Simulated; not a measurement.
# Mn2F6K2, r2SCAN: a self-consistent calculation at fixed positions

Program: an electronic-structure code (development build), plane waves with its own PAW datasets. The cell is a known structure type with other elements put in, at an estimated volume. It was generated, and needn't be a real material.

## Input

Lengths are in Å, energies in eV and positions fractional. Keys for the starting density, mixing and convergence are left out.

```yaml
crystal:
  lattice:
    - [4.39852659, 0.0, 0.0]
    - [0.0, 4.39852659, 0.0]
    - [0.0, 0.0, 8.79705317]
  atoms:
    - { symbol: Mn, position: [0.0, 0.0, 0.0], spin: 5.0 }
    - { symbol: Mn, position: [0.0, 0.0, 0.5], spin: -5.0 }
    - { symbol: F, position: [0.5, 0.0, 0.0] }
    - { symbol: F, position: [0.5, 0.0, 0.5] }
    - { symbol: F, position: [0.0, 0.5, 0.0] }
    - { symbol: F, position: [0.0, 0.5, 0.5] }
    - { symbol: F, position: [0.0, 0.0, 0.25] }
    - { symbol: F, position: [0.0, 0.0, 0.75] }
    - { symbol: K, position: [0.5, 0.5, 0.25] }
    - { symbol: K, position: [0.5, 0.5, 0.75] }
kpoints:
  mp_grid: { grid: [4, 4, 2], shift: [0.0, 0.0, 0.5] }
magnetization:
  spin_polarized: true
scf:
  occupations: { method: fermi_dirac, width: 0.0124 }
hamiltonian:
  pseudopotentials: { kind: paw }
  xc: r2scan
basis:
  ecutwfc: 500
```

## Result

- Free energy: -15763.3598 eV per cell, -1576.3360 eV per atom (its zero depends on the PAW datasets)
- Energy extrapolated to zero smearing: -15763.3598 eV per cell
- Valence electrons: 90
- k-points at the start of the run: 6
- Spin: collinear
- Total spin moment of the cell: about 0.0 μB

Electrons near each atom are the smooth valence density's integral over a sphere (radii in Å: Mn 1.40, F 0.96, K 1.40). The spheres may overlap, only waves up to 11 Å⁻¹ are summed, and the values aren't ionic charges. The spin moments are the program's own, from other spheres that don't overlap.

| Atom | Electrons | Spin moment, μB |
|---|---|---|
| Mn 1 | 13.80 | 4.33 |
| Mn 2 | 13.80 | -4.33 |
| F 3 | 6.71 | 0.05 |
| F 4 | 6.71 | -0.05 |
| F 5 | 6.71 | 0.05 |
| F 6 | 6.71 | -0.05 |
| F 7 | 6.71 | 0.00 |
| F 8 | 6.71 | 0.00 |
| K 9 | 7.78 | 0.00 |
| K 10 | 7.78 | 0.00 |

Long-wave Fourier components of the smooth valence density, as its integral over the cell times exp(-iG·r), in electrons:

| h k l | d, Å | Re | Im |
|---|---|---|---|
| 0 1 0 | 4.399 | 24.0 | 0.00 |
| 1 0 0 | 4.399 | 24.0 | 0.00 |
| 0 0 2 | 4.399 | 24.0 | 0.00 |
| 1 1 0 | 3.110 | 20.1 | 0.00 |
| 1 -1 0 | 3.110 | 20.1 | 0.00 |
| 0 1 2 | 3.110 | 20.1 | 0.00 |
| 0 1 -2 | 3.110 | 20.1 | 0.00 |
| 1 0 2 | 3.110 | 20.1 | 0.00 |
| 1 0 -2 | 3.110 | 20.1 | 0.00 |
| 1 1 2 | 2.539 | -19.8 | 0.00 |
| 1 1 -2 | 2.539 | -19.8 | 0.00 |
| 1 -1 2 | 2.539 | -19.8 | 0.00 |
| 1 -1 -2 | 2.539 | -19.8 | 0.00 |
| 0 2 0 | 2.199 | 50.2 | 0.00 |

This state isn't known to be the ground state.
